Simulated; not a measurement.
# Sr2Zn4, a composed functional: a self-consistent calculation at fixed positions

Program: an electronic-structure code (development build), plane waves with its own PAW datasets. The cell is strained, with displaced atoms. It was generated, and needn't be a real material.

## Input

Lengths are in Å, energies in eV and positions fractional. Keys for the starting density, mixing and convergence are left out.

```yaml
crystal:
  lattice:
    - [-2.307888, 3.853586, 3.985403]
    - [4.718851, 0.028537, 0.034546]
    - [2.354434, 3.89913, -4.002356]
  atoms:
    - { symbol: Sr, position: [0.296627, 0.118902, 0.098879] }
    - { symbol: Sr, position: [0.701907, 0.927338, 0.814658] }
    - { symbol: Zn, position: [0.24874, 0.387422, 0.609197] }
    - { symbol: Zn, position: [0.864433, 0.294955, 0.184438] }
    - { symbol: Zn, position: [0.735786, 0.718006, 0.387557] }
    - { symbol: Zn, position: [0.110499, 0.707879, 0.839934] }
kpoints:
  mp_grid: { grid: [3, 5, 3], shift: [0.5, 0.0, 0.0] }
magnetization:
  spin_polarized: false
scf:
  occupations: { method: gaussian, width: 0.0393 }
  lower_state_search: "off"
hamiltonian:
  pseudopotentials: { kind: paw }
  xc: { exchange: r2scan, correlation: pbe }
basis:
  ecutwfc: 500
```

## Result

- Free energy: -20408.9431 eV per cell, -3401.4905 eV per atom (its zero depends on the PAW datasets)
- Energy extrapolated to zero smearing: -20408.9415 eV per cell
- Valence electrons: 68
- k-points at the start of the run: 23
- Spin: not polarised

Electrons near each atom are the smooth valence density's integral over a sphere (radii in Å: Sr 1.40, Zn 1.40). The spheres may overlap, only waves up to 11 Å⁻¹ are summed, and the values aren't ionic charges.

| Atom | Electrons |
|---|---|
| Sr 1 | 8.16 |
| Sr 2 | 8.08 |
| Zn 3 | 11.10 |
| Zn 4 | 11.31 |
| Zn 5 | 11.13 |
| Zn 6 | 11.33 |

Long-wave Fourier components of the smooth valence density, as its integral over the cell times exp(-iG·r), in electrons:

| h k l | d, Å | Re | Im |
|---|---|---|---|
| 0 0 1 | 5.587 | 2.80 | 1.66 |
| 1 0 0 | 5.562 | 9.97 | 1.14 |
| 0 1 0 | 4.093 | -4.49 | 1.79 |
| 0 1 1 | 4.052 | -0.65 | -4.02 |
| 1 -1 -1 | 4.042 | -11.7 | -6.75 |
| 1 0 -1 | 4.011 | -10.6 | -3.16 |
| 1 -1 0 | 4.009 | 2.76 | 5.40 |
| 1 0 1 | 3.876 | 20.6 | -2.24 |
| 1 1 0 | 2.865 | -12.0 | 5.35 |
| 0 1 -1 | 2.856 | 16.8 | -1.60 |
| 1 -1 -2 | 2.836 | 3.12 | -4.38 |
| 1 1 1 | 2.826 | -12.5 | -2.26 |
| 0 1 2 | 2.815 | -30.7 | 4.03 |
| 2 -1 -1 | 2.815 | -22.5 | -6.39 |

This state isn't known to be the ground state.
